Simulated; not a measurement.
# O6W2, PBE: a self-consistent calculation at fixed positions

Program: an electronic-structure code (development build), plane waves with its own PAW datasets. The cell is strained, with displaced atoms. It was generated, and needn't be a real material.

## Input

Lengths are in Å, energies in eV and positions fractional. Keys for the starting density, mixing and convergence are left out.

```yaml
crystal:
  lattice:
    - [5.60632771, 0.0212108, 0.00254222]
    - [0.0212108, 5.57406088, 0.0092369]
    - [0.00171296, 0.00622386, 3.81075708]
  atoms:
    - { symbol: O, position: [0.24453515, 0.24182898, 0.48108309] }
    - { symbol: O, position: [0.75631712, 0.76057405, 0.5094965] }
    - { symbol: W, position: [0.23282648, 0.25014506, 0.94180253] }
    - { symbol: W, position: [0.74139568, 0.75332983, 0.09626829] }
    - { symbol: O, position: [0.00061724, 0.99940348, 0.01839066] }
    - { symbol: O, position: [0.49629831, 0.00935997, 0.01581122] }
    - { symbol: O, position: [0.50679563, 0.50633108, 0.00016298] }
    - { symbol: O, position: [0.0184694, 0.49242453, 0.99047022] }
kpoints:
  mp_grid: { grid: [3, 3, 5], shift: [0.5, 0.0, 0.5] }
magnetization:
  spin_polarized: false
scf:
  occupations: { method: fermi_dirac, width: 0.0147 }
  lower_state_search: "off"
hamiltonian:
  pseudopotentials: { kind: paw }
  xc: pbe
basis:
  ecutwfc: 420
```

## Result

- Free energy: -24174.9744 eV per cell, -3021.8718 eV per atom (its zero depends on the PAW datasets)
- Energy extrapolated to zero smearing: -24174.9744 eV per cell
- Valence electrons: 64
- k-points at the start of the run: 23
- Spin: not polarised

Electrons near each atom are the smooth valence density's integral over a sphere (radii in Å: O 0.95, W 1.40). The spheres may overlap, only waves up to 11 Å⁻¹ are summed, and the values aren't ionic charges.

| Atom | Electrons |
|---|---|
| O 1 | 5.84 |
| O 2 | 6.05 |
| W 3 | 13.41 |
| W 4 | 13.67 |
| O 5 | 5.71 |
| O 6 | 5.68 |
| O 7 | 5.66 |
| O 8 | 5.75 |

Long-wave Fourier components of the smooth valence density, as its integral over the cell times exp(-iG·r), in electrons:

| h k l | d, Å | Re | Im |
|---|---|---|---|
| 1 0 0 | 5.606 | 0.92 | -0.58 |
| 0 1 0 | 5.574 | 0.91 | -0.42 |
| 1 1 0 | 3.968 | -28.0 | -1.10 |
| 1 -1 0 | 3.938 | 28.0 | 2.11 |
| 0 0 1 | 3.811 | 25.5 | -2.95 |
| 1 0 1 | 3.153 | 6.21 | -0.48 |
| 0 1 1 | 3.151 | 5.71 | -2.44 |
| 1 0 -1 | 3.150 | -6.13 | -1.94 |
| 0 1 -1 | 3.141 | -6.57 | 0.29 |
| 2 0 0 | 2.803 | -4.47 | -3.37 |
| 0 2 0 | 2.787 | -4.51 | 0.03 |
| 1 1 1 | 2.752 | -2.79 | 0.44 |
| 1 1 -1 | 2.744 | -2.91 | -2.17 |
| 1 -1 -1 | 2.741 | 2.91 | 3.33 |

This state isn't known to be the ground state.
